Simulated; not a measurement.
# KHo3Al2, PBE: a self-consistent calculation at fixed positions

Program: an electronic-structure code (development build), plane waves with its own PAW datasets. The cell is a known structure type with other elements put in, at an estimated volume. It was generated, and needn't be a real material.

## Input

Lengths are in Å, energies in eV and positions fractional. Keys for the starting density, mixing and convergence are left out.

```yaml
crystal:
  lattice:
    - [6.25333231, 0.0, 0.0]
    - [-3.12666615, 5.41554971, 0.0]
    - [0.0, 0.0, 4.29989023]
  atoms:
    - { symbol: K, position: [0.0, 0.0, 0.0] }
    - { symbol: Ho, position: [0.5, 0.0, 0.5], spin: 4.0 }
    - { symbol: Ho, position: [0.5, 0.5, 0.5], spin: 4.0 }
    - { symbol: Ho, position: [0.0, 0.5, 0.5], spin: 4.0 }
    - { symbol: Al, position: [0.66667, 0.33333, 0.0] }
    - { symbol: Al, position: [0.33333, 0.66667, 0.0] }
kpoints:
  mp_grid: { grid: [4, 4, 4], shift: [0.0, 0.0, 0.5] }
magnetization:
  spin_polarized: true
scf:
  occupations: { method: fermi_dirac, width: 0.0227 }
hamiltonian:
  pseudopotentials: { kind: paw }
  xc: pbe
basis:
  ecutwfc: 420
```

## Result

- Free energy: -36567.4520 eV per cell, -6094.5753 eV per atom (its zero depends on the PAW datasets)
- Energy extrapolated to zero smearing: -36567.4441 eV per cell
- Valence electrons: 78
- k-points at the start of the run: 32 (the crystal's symmetry wasn't imposed)
- Spin: collinear
- Total spin moment of the cell: about 10.3 μB

Electrons near each atom are the smooth valence density's integral over a sphere (radii in Å: K 1.40, Ho 1.40, Al 1.40). The spheres may overlap, only waves up to 11 Å⁻¹ are summed, and the values aren't ionic charges. The spin moments are the program's own, from other spheres that don't overlap.

| Atom | Electrons | Spin moment, μB |
|---|---|---|
| K 1 | 7.93 | -0.02 |
| Ho 2 | 19.18 | 3.46 |
| Ho 3 | 19.16 | 3.54 |
| Ho 4 | 19.18 | 3.46 |
| Al 5 | 2.30 | -0.02 |
| Al 6 | 2.30 | -0.02 |

Long-wave Fourier components of the smooth valence density, as its integral over the cell times exp(-iG·r), in electrons:

| h k l | d, Å | Re | Im |
|---|---|---|---|
| 0 1 0 | 5.415 | -12.6 | 0.00 |
| 1 0 0 | 5.415 | -12.6 | 0.00 |
| 1 -1 0 | 5.415 | -12.6 | 0.00 |
| 0 0 1 | 4.300 | -39.9 | 0.00 |
| 0 1 1 | 3.368 | 19.4 | 0.00 |
| 0 1 -1 | 3.368 | 19.4 | 0.00 |
| 1 0 1 | 3.368 | 19.4 | 0.00 |
| 1 0 -1 | 3.368 | 19.4 | 0.00 |
| 1 -1 1 | 3.368 | 19.4 | 0.00 |
| 1 -1 -1 | 3.368 | 19.4 | 0.00 |
| 1 1 0 | 3.127 | -7.12 | 0.00 |
| 1 -2 0 | 3.127 | -7.08 | 0.00 |
| 2 -1 0 | 3.127 | -7.08 | 0.00 |
| 0 2 0 | 2.708 | 41.9 | 0.00 |

This state isn't known to be the ground state. An open f shell has many self-consistent states, and a run often ends in a higher one.
